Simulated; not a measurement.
# Pr2Pt2BC, PBE: a self-consistent calculation at fixed positions

Program: an electronic-structure code (development build), plane waves with its own PAW datasets. The cell is a known structure type with other elements put in, then strained and with its atoms displaced. It was generated, and needn't be a real material.

## Input

Lengths are in Å, energies in eV and positions fractional. Keys for the starting density, mixing and convergence are left out.

```yaml
crystal:
  lattice:
    - [-1.86158, 2.848019, 4.19274]
    - [3.909248, -0.02389, 0.099091]
    - [1.825135, 3.043254, -4.341592]
  atoms:
    - { symbol: Pr, position: [0.288046, 0.803833, 0.669402] }
    - { symbol: Pr, position: [0.673908, 0.16448, 0.335411] }
    - { symbol: Pt, position: [0.77543, 0.468828, 0.763498] }
    - { symbol: Pt, position: [0.23053, 0.537022, 0.178356] }
    - { symbol: B, position: [0.996024, 0.001764, 0.003474] }
    - { symbol: C, position: [0.501481, 0.524225, 0.474787] }
kpoints:
  mp_grid: { grid: [4, 5, 4], shift: [0.5, 0.5, 0.5] }
magnetization:
  spin_polarized: false
scf:
  occupations: { method: fermi_dirac }
  lower_state_search: "off"
hamiltonian:
  pseudopotentials: { kind: paw }
  xc: pbe
basis:
  ecutwfc: 420
```

## Result

- Free energy: -39319.4463 eV per cell, -6553.2411 eV per atom (its zero depends on the PAW datasets)
- Energy extrapolated to zero smearing: -39319.0855 eV per cell
- Valence electrons: 69
- k-points at the start of the run: 40
- Spin: not polarised

Electrons near each atom are the smooth valence density's integral over a sphere (radii in Å: Pr 1.40, Pt 1.40, B 1.15, C 1.06). The spheres may overlap, only waves up to 11 Å⁻¹ are summed, and the values aren't ionic charges.

| Atom | Electrons |
|---|---|
| Pr 1 | 10.63 |
| Pr 2 | 10.74 |
| Pt 3 | 17.91 |
| Pt 4 | 17.91 |
| B 5 | 2.58 |
| C 6 | 5.14 |

Long-wave Fourier components of the smooth valence density, as its integral over the cell times exp(-iG·r), in electrons:

| h k l | d, Å | Re | Im |
|---|---|---|---|
| 0 0 1 | 4.978 | -2.56 | 0.97 |
| 1 0 0 | 4.750 | -3.28 | -0.73 |
| 1 0 -1 | 4.308 | 21.7 | -7.43 |
| 0 1 0 | 3.627 | -19.5 | 1.50 |
| 1 -1 -1 | 3.491 | -19.1 | 4.83 |
| 1 -1 0 | 3.270 | -16.6 | 0.19 |
| 0 1 1 | 3.239 | -9.44 | -1.29 |
| 1 0 1 | 2.943 | -4.96 | -1.73 |
| 0 1 -1 | 2.697 | -0.26 | 1.80 |
| 1 0 -2 | 2.634 | 14.5 | -0.64 |
| 1 1 0 | 2.607 | 10.5 | 1.00 |
| 1 -1 -2 | 2.571 | 4.86 | 1.16 |
| 2 0 -1 | 2.532 | 6.90 | 2.41 |
| 2 -1 -1 | 2.521 | 4.68 | 1.75 |

This state isn't known to be the ground state.
